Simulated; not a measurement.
# Cr2O6Ca2, PBE +U: a self-consistent calculation at fixed positions

Program: an electronic-structure code (development build), plane waves with its own PAW datasets. The cell is a known structure type with other elements put in, at an estimated volume. It was generated, and needn't be a real material.

## Input

Lengths are in Å, energies in eV and positions fractional. Keys for the starting density, mixing and convergence are left out.

```yaml
crystal:
  lattice:
    - [0.0, 3.8295852, 3.8295852]
    - [3.8295852, 0.0, 3.8295852]
    - [3.8295852, 3.8295852, 0.0]
  atoms:
    - { symbol: Cr, position: [0.0, 0.0, 0.0], spin: 2.0 }
    - { symbol: Cr, position: [0.5, 0.5, 0.5], spin: -2.0 }
    - { symbol: O, position: [0.75, 0.25, 0.25] }
    - { symbol: O, position: [0.25, 0.75, 0.75] }
    - { symbol: O, position: [0.25, 0.75, 0.25] }
    - { symbol: O, position: [0.75, 0.25, 0.75] }
    - { symbol: O, position: [0.25, 0.25, 0.75] }
    - { symbol: O, position: [0.75, 0.75, 0.25] }
    - { symbol: Ca, position: [0.25, 0.25, 0.25] }
    - { symbol: Ca, position: [0.75, 0.75, 0.75] }
kpoints:
  mp_grid: { grid: [4, 4, 4], shift: [0.0, 0.0, 0.0] }
magnetization:
  spin_polarized: true
scf:
  occupations: { method: gaussian, width: 0.0583 }
hamiltonian:
  pseudopotentials: { kind: paw }
  xc: pbe
  hubbard:
    projectors: all-electron-ortho-atomic
    sites: [{ species: Cr, l: d, u_eff: 2.53 }]
basis:
  ecutwfc: 420
```

## Result

- Free energy: -13797.7796 eV per cell, -1379.7780 eV per atom (its zero depends on the PAW datasets)
- Energy extrapolated to zero smearing: -13797.7783 eV per cell
- Valence electrons: 84
- k-points at the start of the run: 36 (the crystal's symmetry wasn't imposed)
- Spin: collinear
- Total spin moment of the cell: about 0.0 μB

Electrons near each atom are the smooth valence density's integral over a sphere (radii in Å: Cr 1.40, O 0.95, Ca 1.40). The spheres may overlap, only waves up to 11 Å⁻¹ are summed, and the values aren't ionic charges. The spin moments are the program's own, from other spheres that don't overlap.

| Atom | Electrons | Spin moment, μB |
|---|---|---|
| Cr 1 | 14.59 | 1.67 |
| Cr 2 | 14.59 | -1.67 |
| O 3 | 5.71 | 0.00 |
| O 4 | 5.71 | 0.00 |
| O 5 | 5.71 | 0.00 |
| O 6 | 5.71 | 0.00 |
| O 7 | 5.71 | 0.00 |
| O 8 | 5.71 | 0.00 |
| Ca 9 | 8.36 | 0.00 |
| Ca 10 | 8.36 | 0.00 |

Long-wave Fourier components of the smooth valence density, as the integral over the cell of the density times exp(-iG·r), in electrons:

| h k l | d, Å | Re | Im |
|---|---|---|---|
| 0 1 1 | 3.830 | 17.8 | 0.00 |
| 1 0 1 | 3.830 | 17.8 | 0.00 |
| 1 1 0 | 3.830 | 17.8 | 0.00 |
| 1 1 2 | 2.708 | 18.9 | 0.00 |
| 1 2 1 | 2.708 | 18.9 | 0.00 |
| 1 -1 0 | 2.708 | 18.9 | 0.00 |
| 2 1 1 | 2.708 | 19.0 | 0.00 |
| 0 1 -1 | 2.708 | 18.8 | 0.00 |
| 1 0 -1 | 2.708 | 18.9 | 0.00 |
| 1 2 2 | 2.309 | 0.06 | 0.00 |
| 2 0 1 | 2.309 | -0.04 | 0.00 |
| 2 1 2 | 2.309 | 0.04 | 0.00 |
| 2 2 1 | 2.309 | 0.04 | 0.00 |
| 1 0 2 | 2.309 | 0.02 | 0.00 |

This state isn't known to be the ground state.
